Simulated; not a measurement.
# Pb4P4Na2In2, a composed functional: a self-consistent calculation at fixed positions

Program: an electronic-structure code (development build), plane waves with its own PAW datasets. The cell is a known structure type with other elements put in, at an estimated volume. It was generated, and needn't be a real material.

## Input

Lengths are in Å, energies in eV and positions fractional. Keys for the starting density, mixing and convergence are left out.

```yaml
crystal:
  lattice:
    - [0.0, 0.0, 6.49273]
    - [6.513893, 0.0, 0.0]
    - [3.256946, 7.296814, -3.246365]
  atoms:
    - { symbol: Pb, position: [0.82266, 0.41528, 0.64532] }
    - { symbol: Pb, position: [0.17734, 0.58472, 0.35468] }
    - { symbol: Pb, position: [0.67734, 0.0606, 0.35468] }
    - { symbol: Pb, position: [0.32266, 0.9394, 0.64532] }
    - { symbol: P, position: [0.59868, 0.6155, 0.19736] }
    - { symbol: P, position: [0.40132, 0.3845, 0.80264] }
    - { symbol: P, position: [0.90132, 0.81286, 0.80264] }
    - { symbol: P, position: [0.09868, 0.18714, 0.19736] }
    - { symbol: Na, position: [0.25, 0.0, 0.0] }
    - { symbol: Na, position: [0.75, 0.0, 0.0] }
    - { symbol: In, position: [0.75, 0.5, 0.0] }
    - { symbol: In, position: [0.25, 0.5, 0.0] }
kpoints:
  mp_grid: { grid: [3, 3, 3], shift: [0.0, 0.0, 0.5] }
magnetization:
  spin_polarized: false
scf:
  occupations: { method: cold, width: 0.0931 }
  lower_state_search: "off"
hamiltonian:
  pseudopotentials: { kind: paw }
  xc: { exchange: slater, correlation: lyp }
basis:
  ecutwfc: 420
```

## Result

- Free energy: -62512.1579 eV per cell, -5209.3465 eV per atom (its zero depends on the PAW datasets)
- Energy extrapolated to zero smearing: -62512.1545 eV per cell
- Valence electrons: 120
- k-points at the start of the run: 8
- Spin: not polarised

Electrons near each atom are the smooth valence density's integral over a sphere (radii in Å: Pb 1.40, P 1.39, Na 1.40, In 1.40). The spheres may overlap, only waves up to 11 Å⁻¹ are summed, and the values aren't ionic charges.

| Atom | Electrons |
|---|---|
| Pb 1 | 11.84 |
| Pb 2 | 11.84 |
| Pb 3 | 11.84 |
| Pb 4 | 11.84 |
| P 5 | 4.29 |
| P 6 | 4.29 |
| P 7 | 4.29 |
| P 8 | 4.29 |
| Na 9 | 8.42 |
| Na 10 | 8.42 |
| In 11 | 11.66 |
| In 12 | 11.66 |

Long-wave Fourier components of the smooth valence density, as its integral over the cell times exp(-iG·r), in electrons:

| h k l | d, Å | Re | Im |
|---|---|---|---|
| 0 0 1 | 7.297 | 15.4 | 0.00 |
| 0 1 0 | 5.948 | -7.12 | 0.00 |
| 0 1 1 | 5.948 | -7.12 | 0.00 |
| 0 1 2 | 3.898 | -5.67 | 0.00 |
| 0 1 -1 | 3.898 | -5.67 | 0.00 |
| 1 1 1 | 3.890 | 19.1 | 0.00 |
| 1 1 -1 | 3.890 | -19.1 | 0.00 |
| 1 -1 0 | 3.890 | -19.1 | 0.00 |
| 1 -1 -2 | 3.890 | 19.1 | 0.00 |
| 0 0 2 | 3.648 | 15.0 | 0.00 |
| 0 2 1 | 3.257 | -9.37 | 0.00 |
| 2 0 -1 | 3.246 | 10.5 | 0.00 |
| 0 2 0 | 2.974 | 43.8 | 0.00 |
| 0 2 2 | 2.974 | 43.8 | 0.00 |

This state isn't known to be the ground state.
